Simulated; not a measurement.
# Dy6C3B2Br3, PBEsol: a self-consistent calculation at fixed positions

Program: an electronic-structure code (development build), plane waves with its own PAW datasets. The cell is a known structure type with other elements put in, at an estimated volume. It was generated, and needn't be a real material.

## Input

Lengths are in Å, energies in eV and positions fractional. Keys for the starting density, mixing and convergence are left out.

```yaml
crystal:
  lattice:
    - [8.327549, 0.0, 0.0]
    - [0.0, 3.706834, 0.0]
    - [-3.791029, 0.0, 9.138812]
  atoms:
    - { symbol: Dy, position: [0.37219, 0.5, 0.22227] }
    - { symbol: Dy, position: [0.62781, 0.5, 0.77773] }
    - { symbol: Dy, position: [0.28665, 0.0, 0.48357] }
    - { symbol: Dy, position: [0.71335, 0.0, 0.51643] }
    - { symbol: C, position: [0.5, 0.5, 0.5] }
    - { symbol: B, position: [0.0928, 0.0, 0.065] }
    - { symbol: B, position: [0.9072, 0.0, 0.935] }
    - { symbol: Br, position: [0.65045, 0.0, 0.18683] }
    - { symbol: Br, position: [0.34955, 0.0, 0.81317] }
    - { symbol: Br, position: [0.0, 0.5, 0.5] }
    - { symbol: Dy, position: [0.94329, 0.5, 0.16333] }
    - { symbol: Dy, position: [0.05671, 0.5, 0.83667] }
    - { symbol: C, position: [0.1673, 0.0, 0.2264] }
    - { symbol: C, position: [0.8327, 0.0, 0.7736] }
kpoints:
  mp_grid: { grid: [3, 5, 2], shift: [0.0, 0.5, 0.5] }
magnetization:
  spin_polarized: false
scf:
  occupations: { method: methfessel_paxton, width: 0.2506 }
  lower_state_search: "off"
hamiltonian:
  pseudopotentials: { kind: paw }
  xc: pbesol
basis:
  ecutwfc: 420
```

## Result

- Free energy: -72222.9793 eV per cell, -5158.7842 eV per atom (its zero depends on the PAW datasets)
- Energy extrapolated to zero smearing: -72222.5770 eV per cell
- Valence electrons: 159
- k-points at the start of the run: 9
- Spin: not polarised

Electrons near each atom are the smooth valence density's integral over a sphere (radii in Å: Dy 1.40, C 1.06, B 1.15, Br 1.40). The spheres may overlap, only waves up to 11 Å⁻¹ are summed, and the values aren't ionic charges.

| Atom | Electrons |
|---|---|
| Dy 1 | 17.96 |
| Dy 2 | 17.96 |
| Dy 3 | 18.00 |
| Dy 4 | 18.00 |
| C 5 | 3.57 |
| B 6 | 3.49 |
| B 7 | 3.49 |
| Br 8 | 6.12 |
| Br 9 | 6.12 |
| Br 10 | 6.15 |
| Dy 11 | 17.98 |
| Dy 12 | 17.98 |
| C 13 | 3.97 |
| C 14 | 3.97 |

Long-wave Fourier components of the smooth valence density, as its integral over the cell times exp(-iG·r), in electrons:

| h k l | d, Å | Re | Im |
|---|---|---|---|
| 0 0 1 | 9.139 | -10.5 | 0.00 |
| 1 0 0 | 7.692 | 3.93 | 0.00 |
| 1 0 -1 | 7.459 | 38.7 | 0.00 |
| 1 0 1 | 5.014 | 3.58 | 0.00 |
| 1 0 -2 | 4.823 | -6.09 | 0.00 |
| 0 0 2 | 4.569 | -15.4 | 0.00 |
| 2 0 -1 | 4.160 | -2.44 | 0.00 |
| 2 0 0 | 3.846 | -2.10 | 0.00 |
| 2 0 -2 | 3.729 | -36.5 | 0.00 |
| 0 1 0 | 3.707 | -18.2 | 0.00 |
| 0 1 1 | 3.435 | -33.6 | 0.00 |
| 0 1 -1 | 3.435 | -33.6 | 0.00 |
| 1 0 2 | 3.398 | 11.5 | 0.00 |
| 1 1 0 | 3.339 | -12.1 | 0.00 |

This state isn't known to be the ground state.
